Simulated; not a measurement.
# Bi2PbTeS2, r2SCAN: a self-consistent calculation at fixed positions

Program: an electronic-structure code (development build), plane waves with its own PAW datasets. The cell is a crystal's, with a point defect. It was generated, and needn't be a real material.

## Input

Lengths are in Å, energies in eV and positions fractional. Keys for the starting density, mixing and convergence are left out.

```yaml
crystal:
  lattice:
    - [2.162564, 3.766318, 0.000239]
    - [-2.053611, 3.703414, -0.093974]
    - [0.260898, -2.660636, 13.553445]
  atoms:
    - { symbol: Bi, position: [0.519231, 0.599375, 0.748582] }
    - { symbol: Bi, position: [0.405486, 0.422999, 0.256431] }
    - { symbol: Pb, position: [0.054625, 0.032042, 0.998643] }
    - { symbol: Te, position: [0.111678, 0.163292, 0.387294] }
    - { symbol: S, position: [0.250092, 0.314685, 0.868877] }
    - { symbol: S, position: [0.697226, 0.699036, 0.1219] }
kpoints:
  mp_grid: { grid: [5, 5, 2], shift: [0.5, 0.5, 0.5] }
magnetization:
  spin_polarized: false
scf:
  occupations: { method: fermi_dirac }
  lower_state_search: "off"
hamiltonian:
  pseudopotentials: { kind: paw }
  xc: r2scan
basis:
  ecutwfc: 500
```

## Result

- Free energy: -45550.1707 eV per cell, -7591.6951 eV per atom (its zero depends on the PAW datasets)
- Energy extrapolated to zero smearing: -45550.1508 eV per cell
- Valence electrons: 72
- k-points at the start of the run: 25
- Spin: not polarised

Electrons near each atom are the smooth valence density's integral over a sphere (radii in Å: Bi 1.40, Pb 1.40, Te 1.40, S 1.32). The spheres may overlap, only waves up to 11 Å⁻¹ are summed, and the values aren't ionic charges.

| Atom | Electrons |
|---|---|
| Bi 1 | 12.59 |
| Bi 2 | 12.64 |
| Pb 3 | 11.88 |
| Te 4 | 14.07 |
| S 5 | 5.21 |
| S 6 | 5.25 |

Long-wave Fourier components of the smooth valence density, as its integral over the cell times exp(-iG·r), in electrons:

| h k l | d, Å | Re | Im |
|---|---|---|---|
| 0 0 1 | 13.509 | 9.03 | -9.69 |
| 0 0 2 | 6.754 | -11.7 | 14.9 |
| 0 0 3 | 4.503 | 12.1 | -10.8 |
| 1 1 -1 | 3.726 | -0.70 | -0.47 |
| 1 0 0 | 3.710 | -1.52 | -14.4 |
| 1 1 0 | 3.654 | 11.3 | -14.2 |
| 1 0 -1 | 3.639 | 7.67 | 8.65 |
| 0 1 -1 | 3.597 | 14.2 | 8.71 |
| 0 1 0 | 3.591 | -3.95 | -9.67 |
| 1 1 -2 | 3.533 | -10.2 | -6.40 |
| 1 0 1 | 3.520 | -4.55 | -3.31 |
| 0 0 4 | 3.377 | 9.66 | 1.54 |
| 0 1 -2 | 3.371 | 8.78 | -8.39 |
| 1 1 1 | 3.357 | 9.12 | 5.65 |

This state isn't known to be the ground state.
